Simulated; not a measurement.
# O2Ca5CuSe, r2SCAN: a self-consistent calculation at fixed positions

Program: an electronic-structure code (development build), plane waves with its own PAW datasets. The cell is a slab in vacuum. It was generated, and needn't be a real material.

## Input

Lengths are in Å, energies in eV and positions fractional. Keys for the starting density, mixing and convergence are left out.

```yaml
crystal:
  lattice:
    - [4.671182, 0.0, 0.0]
    - [-0.044125, -8.349286, 0.0]
    - [0.0, 0.0, 12.781708]
  atoms:
    - { symbol: O, position: [0.003169, 0.221868, 0.090425] }
    - { symbol: O, position: [0.004783, 0.779184, 0.086718] }
    - { symbol: Ca, position: [0.494811, 0.262463, 0.090499] }
    - { symbol: Ca, position: [0.00266, 0.262538, 0.274148] }
    - { symbol: Ca, position: [0.499349, 0.736546, 0.092947] }
    - { symbol: Ca, position: [0.99911, 0.734665, 0.272827] }
    - { symbol: Cu, position: [0.999503, 0.000341, 0.091674] }
    - { symbol: Ca, position: [0.002697, 0.497562, 0.090281] }
    - { symbol: Se, position: [0.50893, 0.500759, 0.272758] }
kpoints:
  mp_grid: { grid: [4, 2, 1], shift: [0.5, 0.0, 0.0] }
magnetization:
  spin_polarized: false
scf:
  occupations: { method: fermi_dirac }
  lower_state_search: "off"
hamiltonian:
  pseudopotentials: { kind: paw }
  xc: r2scan
basis:
  ecutwfc: 500
```

## Result

- Free energy: -22359.2061 eV per cell, -2484.3562 eV per atom (its zero depends on the PAW datasets)
- Energy extrapolated to zero smearing: -22359.1276 eV per cell
- Valence electrons: 97
- k-points at the start of the run: 4
- Spin: not polarised

Electrons near each atom are the smooth valence density's integral over a sphere (radii in Å: O 0.95, Ca 1.40, Cu 1.40, Se 1.40). The spheres may overlap, only waves up to 11 Å⁻¹ are summed, and the values aren't ionic charges.

| Atom | Electrons |
|---|---|
| O 1 | 5.72 |
| O 2 | 5.71 |
| Ca 3 | 8.53 |
| Ca 4 | 8.44 |
| Ca 5 | 8.53 |
| Ca 6 | 8.44 |
| Cu 7 | 18.97 |
| Ca 8 | 8.64 |
| Se 9 | 15.07 |

Long-wave Fourier components of the smooth valence density, as its integral over the cell times exp(-iG·r), in electrons:

| h k l | d, Å | Re | Im |
|---|---|---|---|
| 0 0 1 | 12.782 | 44.8 | -66.4 |
| 0 1 0 | 8.349 | -6.88 | -0.12 |
| 0 1 1 | 6.990 | 10.4 | 10.5 |
| 0 1 -1 | 6.990 | 10.5 | -10.6 |
| 0 0 2 | 6.391 | -7.64 | -40.7 |
| 0 1 2 | 5.075 | 18.4 | -13.7 |
| 0 1 -2 | 5.075 | 18.5 | 13.4 |
| 1 0 0 | 4.671 | 21.1 | 0.07 |
| 1 0 1 | 4.387 | 17.2 | -12.2 |
| 1 0 -1 | 4.387 | 16.5 | 11.0 |
| 0 0 3 | 4.261 | 4.62 | -23.0 |
| 0 2 0 | 4.175 | -0.33 | -0.23 |
| 1 -1 0 | 4.086 | 24.4 | -0.36 |
| 1 1 0 | 4.067 | 23.7 | -0.79 |

This state isn't known to be the ground state.
